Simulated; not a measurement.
# Te6Ga4, r2SCAN: a self-consistent calculation at fixed positions

Program: an electronic-structure code (development build), plane waves with its own PAW datasets. The cell is a known structure type with other elements put in, then strained and with its atoms displaced. It was generated, and needn't be a real material.

## Input

Lengths are in Å, energies in eV and positions fractional. Keys for the starting density, mixing and convergence are left out.

```yaml
crystal:
  lattice:
    - [-0.106004, 7.34079, 0.08836]
    - [7.295682, -0.106004, 0.165069]
    - [3.472986, 3.552167, -5.244217]
  atoms:
    - { symbol: Te, position: [0.066372, 0.05053, 0.946974] }
    - { symbol: Te, position: [0.744685, 0.265575, 0.479838] }
    - { symbol: Ga, position: [0.611166, 0.387976, 0.19422] }
    - { symbol: Ga, position: [0.182212, 0.450366, 0.671051] }
    - { symbol: Ga, position: [0.227468, 0.420863, 0.160827] }
    - { symbol: Ga, position: [0.157286, 0.918289, 0.639828] }
    - { symbol: Te, position: [0.986457, 0.654197, 0.670759] }
    - { symbol: Te, position: [0.429274, 0.623423, 0.155285] }
    - { symbol: Te, position: [0.410884, 0.708823, 0.61981] }
    - { symbol: Te, position: [0.440134, 0.204408, 0.159332] }
kpoints:
  mp_grid: { grid: [3, 3, 4], shift: [0.0, 0.0, 0.5] }
magnetization:
  spin_polarized: false
scf:
  occupations: { method: gaussian, width: 0.0641 }
  lower_state_search: "off"
hamiltonian:
  pseudopotentials: { kind: paw }
  xc: r2scan
basis:
  ecutwfc: 500
```

## Result

- Free energy: -57118.0875 eV per cell, -5711.8088 eV per atom (its zero depends on the PAW datasets)
- Energy extrapolated to zero smearing: -57118.0875 eV per cell
- Valence electrons: 148
- k-points at the start of the run: 18
- Spin: not polarised

Electrons near each atom are the smooth valence density's integral over a sphere (radii in Å: Te 1.40, Ga 1.40). The spheres may overlap, only waves up to 11 Å⁻¹ are summed, and the values aren't ionic charges.

| Atom | Electrons |
|---|---|
| Te 1 | 14.15 |
| Te 2 | 14.08 |
| Ga 3 | 13.24 |
| Ga 4 | 12.97 |
| Ga 5 | 12.87 |
| Ga 6 | 12.67 |
| Te 7 | 14.81 |
| Te 8 | 14.82 |
| Te 9 | 14.43 |
| Te 10 | 14.87 |

Long-wave Fourier components of the smooth valence density, as the integral over the cell of the density times exp(-iG·r), in electrons:

| h k l | d, Å | Re | Im |
|---|---|---|---|
| 0 1 0 | 6.162 | -25.6 | -7.76 |
| 1 0 0 | 6.129 | -7.18 | -33.2 |
| 1 0 1 | 5.987 | 4.33 | 32.6 |
| 0 1 1 | 5.904 | -28.4 | 0.26 |
| 0 0 1 | 5.365 | -4.83 | -0.27 |
| 1 -1 0 | 5.249 | 0.63 | -3.20 |
| 1 1 1 | 5.095 | 2.80 | -4.97 |
| 1 1 0 | 3.790 | 30.4 | 9.02 |
| 1 -1 1 | 3.781 | 30.1 | -10.7 |
| 1 -1 -1 | 3.724 | 33.1 | 11.5 |
| 2 0 1 | 3.668 | 28.4 | 0.14 |
| 0 2 1 | 3.644 | 25.1 | -2.33 |
| 1 1 2 | 3.607 | 34.7 | -22.4 |
| 0 1 -1 | 3.271 | 31.7 | -23.9 |

This state isn't known to be the ground state.
